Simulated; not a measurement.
# Tl4Pd2Sr2, a composed functional: a self-consistent calculation at fixed positions

Program: an electronic-structure code (development build), plane waves with its own PAW datasets. The cell is strained, with displaced atoms. It was generated, and needn't be a real material.

## Input

Lengths are in Å, energies in eV and positions fractional. Keys for the starting density, mixing and convergence are left out.

```yaml
crystal:
  lattice:
    - [4.550545, -0.108698, 0.071658]
    - [2.408341, -5.542414, 0.042397]
    - [-0.129863, 0.009724, -8.24538]
  atoms:
    - { symbol: Tl, position: [0.148828, 0.653747, 0.444495] }
    - { symbol: Tl, position: [0.817399, 0.324162, 0.942913] }
    - { symbol: Tl, position: [0.831169, 0.283738, 0.564165] }
    - { symbol: Tl, position: [0.144588, 0.700771, 0.036585] }
    - { symbol: Pd, position: [0.355523, 0.377308, 0.7689] }
    - { symbol: Pd, position: [0.781963, 0.615726, 0.255467] }
    - { symbol: Sr, position: [0.488977, 0.146428, 0.252588] }
    - { symbol: Sr, position: [0.608313, 0.817434, 0.772453] }
kpoints:
  mp_grid: { grid: [4, 4, 3], shift: [0.5, 0.5, 0.5] }
magnetization:
  spin_polarized: false
scf:
  occupations: { method: fermi_dirac }
  lower_state_search: "off"
hamiltonian:
  pseudopotentials: { kind: paw }
  xc: { exchange: b88, correlation: lda }
basis:
  ecutwfc: 420
```

## Result

- Free energy: -67617.3573 eV per cell, -8452.1697 eV per atom (its zero depends on the PAW datasets)
- Energy extrapolated to zero smearing: -67617.2983 eV per cell
- Valence electrons: 108
- k-points at the start of the run: 24
- Spin: not polarised

Electrons near each atom are the smooth valence density's integral over a sphere (radii in Å: Tl 1.40, Pd 1.40, Sr 1.40). The spheres may overlap, only waves up to 11 Å⁻¹ are summed, and the values aren't ionic charges.

| Atom | Electrons |
|---|---|
| Tl 1 | 11.56 |
| Tl 2 | 11.56 |
| Tl 3 | 11.43 |
| Tl 4 | 11.47 |
| Pd 5 | 17.51 |
| Pd 6 | 17.52 |
| Sr 7 | 8.08 |
| Sr 8 | 8.10 |

Long-wave Fourier components of the smooth valence density, as its integral over the cell times exp(-iG·r), in electrons:

| h k l | d, Å | Re | Im |
|---|---|---|---|
| 0 0 1 | 8.242 | 3.11 | 1.86 |
| 0 1 0 | 5.483 | -31.6 | -0.64 |
| 0 1 -1 | 4.568 | -20.8 | 2.11 |
| 0 1 1 | 4.563 | 19.9 | 0.90 |
| 1 1 0 | 4.272 | -1.94 | 10.8 |
| 1 0 0 | 4.129 | 2.25 | 8.00 |
| 0 0 2 | 4.121 | -12.0 | 7.53 |
| 1 1 -1 | 3.840 | 6.45 | -10.9 |
| 1 1 1 | 3.747 | -5.03 | 10.2 |
| 1 0 -1 | 3.734 | -12.3 | 8.89 |
| 1 0 1 | 3.651 | 8.65 | -10.5 |
| 0 1 -2 | 3.296 | 5.40 | 5.71 |
| 0 1 2 | 3.292 | 2.60 | -4.20 |
| 1 1 -2 | 3.011 | 33.2 | 0.44 |

This state isn't known to be the ground state.
